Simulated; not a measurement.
# Bi4Be10Ge2, PBE: a self-consistent calculation at fixed positions

Program: an electronic-structure code (development build), plane waves with its own PAW datasets. The cell is a known structure type with other elements put in, then strained and with its atoms displaced. It was generated, and needn't be a real material.

## Input

Lengths are in Å, energies in eV and positions fractional. Keys for the starting density, mixing and convergence are left out.

```yaml
crystal:
  lattice:
    - [0.113576, 5.536823, -0.059717]
    - [7.78423, -2.606443, 0.035209]
    - [-0.003672, 0.058445, -5.254232]
  atoms:
    - { symbol: Bi, position: [0.388779, 0.335048, 0.752111] }
    - { symbol: Bi, position: [0.628418, 0.655253, 0.243085] }
    - { symbol: Bi, position: [0.054236, 0.666928, 0.766494] }
    - { symbol: Bi, position: [0.941505, 0.334911, 0.25616] }
    - { symbol: Be, position: [0.587263, 0.014572, 0.476452] }
    - { symbol: Be, position: [0.424189, 0.991361, 0.975377] }
    - { symbol: Be, position: [0.269505, 0.196598, 0.328977] }
    - { symbol: Be, position: [0.745999, 0.805929, 0.824161] }
    - { symbol: Be, position: [0.054469, 0.792429, 0.330623] }
    - { symbol: Be, position: [0.903424, 0.189878, 0.836977] }
    - { symbol: Ge, position: [0.679874, 0.993599, 0.776741] }
    - { symbol: Ge, position: [0.331124, 0.006681, 0.29747] }
    - { symbol: Be, position: [0.722576, 0.499866, 0.511246] }
    - { symbol: Be, position: [0.264737, 0.485842, 0.029149] }
    - { symbol: Be, position: [0.231961, 0.496155, 0.524425] }
    - { symbol: Be, position: [0.766224, 0.509774, 0.024319] }
kpoints:
  mp_grid: { grid: [4, 3, 4], shift: [0.5, 0.0, 0.5] }
magnetization:
  spin_polarized: false
scf:
  occupations: { method: fermi_dirac }
  lower_state_search: "off"
hamiltonian:
  pseudopotentials: { kind: paw }
  xc: pbe
basis:
  ecutwfc: 420
```

## Result

- Free energy: -59073.0732 eV per cell, -3692.0671 eV per atom (its zero depends on the PAW datasets)
- Energy extrapolated to zero smearing: -59073.0397 eV per cell
- Valence electrons: 108
- k-points at the start of the run: 24
- Spin: not polarised

Electrons near each atom are the smooth valence density's integral over a sphere (radii in Å: Bi 1.40, Be 1.31, Ge 1.40). The spheres may overlap, only waves up to 11 Å⁻¹ are summed, and the values aren't ionic charges.

| Atom | Electrons |
|---|---|
| Bi 1 | 13.43 |
| Bi 2 | 13.60 |
| Bi 3 | 13.40 |
| Bi 4 | 13.43 |
| Be 5 | 3.56 |
| Be 6 | 3.15 |
| Be 7 | 2.72 |
| Be 8 | 2.75 |
| Be 9 | 2.12 |
| Be 10 | 2.44 |
| Ge 11 | 14.51 |
| Ge 12 | 14.33 |
| Be 13 | 2.63 |
| Be 14 | 2.59 |
| Be 15 | 2.50 |
| Be 16 | 3.03 |

Long-wave Fourier components of the smooth valence density, as its integral over the cell times exp(-iG·r), in electrons:

| h k l | d, Å | Re | Im |
|---|---|---|---|
| 0 1 0 | 7.836 | -2.64 | -0.48 |
| 1 0 0 | 5.286 | -6.61 | 2.04 |
| 0 0 1 | 5.253 | -0.13 | 0.17 |
| 1 -1 0 | 5.151 | -5.83 | -2.03 |
| 0 1 -1 | 4.368 | -0.70 | 0.61 |
| 0 1 1 | 4.359 | -3.47 | 3.16 |
| 0 2 0 | 3.918 | 7.05 | -0.59 |
| 1 1 0 | 3.879 | -20.5 | 0.89 |
| 1 0 1 | 3.764 | 0.00 | 4.49 |
| 1 -2 0 | 3.723 | -19.9 | 0.89 |
| 1 -1 1 | 3.717 | -3.53 | 4.45 |
| 1 0 -1 | 3.689 | 2.22 | 4.84 |
| 1 -1 -1 | 3.640 | 5.13 | 3.83 |
| 0 2 -1 | 3.144 | 0.65 | 0.03 |

This state isn't known to be the ground state.
